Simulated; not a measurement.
# Ca2Al4Ge3, PBE: a self-consistent calculation at fixed positions

Program: an electronic-structure code (development build), plane waves with its own PAW datasets. The cell is a crystal's, with a point defect. It was generated, and needn't be a real material.

## Input

Lengths are in Å, energies in eV and positions fractional. Keys for the starting density, mixing and convergence are left out.

```yaml
crystal:
  lattice:
    - [6.31727, 3.598658, -0.148301]
    - [-2.060192, 3.519738, -0.011602]
    - [4.071265, -0.051382, 6.91482]
  atoms:
    - { symbol: Ca, position: [0.038557, 0.019027, 0.050581] }
    - { symbol: Ca, position: [0.496222, 0.492584, 0.032358] }
    - { symbol: Al, position: [0.349128, 0.256001, 0.5923] }
    - { symbol: Al, position: [0.838517, 0.824989, 0.621744] }
    - { symbol: Al, position: [0.133156, 0.263955, 0.374983] }
    - { symbol: Al, position: [0.660155, 0.643357, 0.370139] }
    - { symbol: Ge, position: [0.025319, 0.691807, 0.296576] }
    - { symbol: Ge, position: [0.454911, 0.85099, 0.75345] }
    - { symbol: Ge, position: [0.924953, 0.380265, 0.749935] }
kpoints:
  mp_grid: { grid: [3, 5, 3], shift: [0.0, 0.0, 0.0] }
magnetization:
  spin_polarized: false
scf:
  occupations: { method: fermi_dirac }
  lower_state_search: "off"
hamiltonian:
  pseudopotentials: { kind: paw }
  xc: pbe
basis:
  ecutwfc: 420
```

## Result

- Free energy: -18669.1160 eV per cell, -2074.3462 eV per atom (its zero depends on the PAW datasets)
- Energy extrapolated to zero smearing: -18669.0762 eV per cell
- Valence electrons: 74
- k-points at the start of the run: 23
- Spin: not polarised

Electrons near each atom are the smooth valence density's integral over a sphere (radii in Å: Ca 1.40, Al 1.40, Ge 1.40). The spheres may overlap, only waves up to 11 Å⁻¹ are summed, and the values aren't ionic charges.

| Atom | Electrons |
|---|---|
| Ca 1 | 8.53 |
| Ca 2 | 8.43 |
| Al 3 | 1.88 |
| Al 4 | 2.42 |
| Al 5 | 2.31 |
| Al 6 | 1.98 |
| Ge 7 | 13.56 |
| Ge 8 | 13.06 |
| Ge 9 | 13.09 |

Long-wave Fourier components of the smooth valence density, as its integral over the cell times exp(-iG·r), in electrons:

| h k l | d, Å | Re | Im |
|---|---|---|---|
| 0 0 1 | 6.979 | 6.67 | 8.59 |
| 1 0 0 | 6.557 | 11.7 | -1.75 |
| 1 0 1 | 6.338 | -9.30 | -15.4 |
| 1 0 -1 | 3.994 | 0.60 | 10.8 |
| 0 1 -1 | 3.921 | -6.79 | -5.93 |
| 0 1 0 | 3.908 | -5.90 | 10.3 |
| 1 0 2 | 3.846 | -9.26 | 2.08 |
| 2 0 1 | 3.633 | -11.2 | 0.77 |
| 1 -1 1 | 3.574 | -6.58 | -15.0 |
| 1 1 0 | 3.538 | 0.64 | -11.4 |
| 0 0 2 | 3.489 | -18.9 | 0.18 |
| 2 0 0 | 3.278 | 34.8 | 7.98 |
| 1 -1 0 | 3.201 | -8.80 | -0.80 |
| 1 1 -1 | 3.189 | -13.9 | 2.99 |

This state isn't known to be the ground state.
